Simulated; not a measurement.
# Se8Re4, a composed functional +U: a self-consistent calculation at fixed positions

Program: an electronic-structure code (development build), plane waves with its own PAW datasets. The cell is strained, with displaced atoms. It was generated, and needn't be a real material.

## Input

Lengths are in Å, energies in eV and positions fractional. Keys for the starting density, mixing and convergence are left out.

```yaml
crystal:
  lattice:
    - [6.882582, 0.001948, 0.154019]
    - [-1.739555, 6.341731, 0.028583]
    - [-0.087006, -3.337815, 5.803982]
  atoms:
    - { symbol: Se, position: [0.702913, 0.485552, 0.121403] }
    - { symbol: Se, position: [0.294718, 0.505685, 0.872016] }
    - { symbol: Se, position: [0.212798, 0.491067, 0.371394] }
    - { symbol: Se, position: [0.763499, 0.516846, 0.636038] }
    - { symbol: Re, position: [0.486101, 0.2846, 0.295171] }
    - { symbol: Re, position: [0.490545, 0.696936, 0.703412] }
    - { symbol: Se, position: [0.237784, 0.987701, 0.36076] }
    - { symbol: Se, position: [0.769468, 0.006667, 0.624772] }
    - { symbol: Re, position: [0.483448, 0.75879, 0.320419] }
    - { symbol: Re, position: [0.511005, 0.252059, 0.693757] }
    - { symbol: Se, position: [0.708525, 0.995393, 0.098265] }
    - { symbol: Se, position: [0.298176, 0.007286, 0.873833] }
kpoints:
  mp_grid: { grid: [3, 3, 3], shift: [0.5, 0.5, 0.5] }
magnetization:
  spin_polarized: false
scf:
  occupations: { method: fermi_dirac }
  lower_state_search: "off"
hamiltonian:
  pseudopotentials: { kind: paw }
  xc: { exchange: { rpw86: 0.62, slater: 0.38 }, correlation: lyp }
  hubbard:
    projectors: all-electron-ortho-atomic
    sites: [{ species: Re, l: d, u_eff: 2.78 }]
total_charge: -1
basis:
  ecutwfc: 420
```

## Result

- Free energy: -86591.7620 eV per cell, -7215.9802 eV per atom (its zero depends on the PAW datasets)
- Energy extrapolated to zero smearing: -86591.6681 eV per cell
- Valence electrons: 189
- k-points at the start of the run: 14
- Spin: not polarised

Electrons near each atom are the smooth valence density's integral over a sphere (radii in Å: Se 1.40, Re 1.40). The spheres may overlap, only waves up to 11 Å⁻¹ are summed, and the values aren't ionic charges.

| Atom | Electrons |
|---|---|
| Se 1 | 15.27 |
| Se 2 | 15.45 |
| Se 3 | 15.35 |
| Se 4 | 15.47 |
| Re 5 | 14.00 |
| Re 6 | 14.15 |
| Se 7 | 15.31 |
| Se 8 | 15.18 |
| Re 9 | 13.93 |
| Re 10 | 14.04 |
| Se 11 | 15.12 |
| Se 12 | 15.21 |

Eigenvalues of the Hubbard occupation matrices (for one spin):

- Re 5 5d: 0.48 0.50 0.66 0.69 0.72
- Re 6 5d: 0.50 0.52 0.65 0.67 0.74
- Re 9 5d: 0.49 0.50 0.64 0.67 0.74
- Re 10 5d: 0.48 0.51 0.65 0.68 0.74

Long-wave Fourier components of the smooth valence density, as its integral over the cell times exp(-iG·r), in electrons:

| h k l | d, Å | Re | Im |
|---|---|---|---|
| 1 0 0 | 6.575 | -60.9 | -1.96 |
| 0 0 1 | 5.840 | -13.4 | 2.27 |
| 0 1 -1 | 5.615 | 4.12 | -0.50 |
| 0 1 0 | 5.532 | -6.03 | -0.24 |
| 1 -1 0 | 5.031 | 2.74 | -0.31 |
| 1 0 -1 | 4.705 | 6.12 | 4.32 |
| 1 -1 1 | 4.671 | -2.67 | 2.09 |
| 1 0 1 | 4.091 | -6.61 | -0.21 |
| 1 1 -1 | 3.957 | 1.01 | -1.14 |
| 1 1 0 | 3.724 | 5.29 | 0.89 |
| 0 1 -2 | 3.345 | 11.2 | -0.08 |
| 1 -1 -1 | 3.300 | 0.89 | -3.58 |
| 0 1 1 | 3.292 | 1.61 | -3.26 |
| 2 0 0 | 3.287 | -47.0 | 1.60 |

This state isn't known to be the ground state.
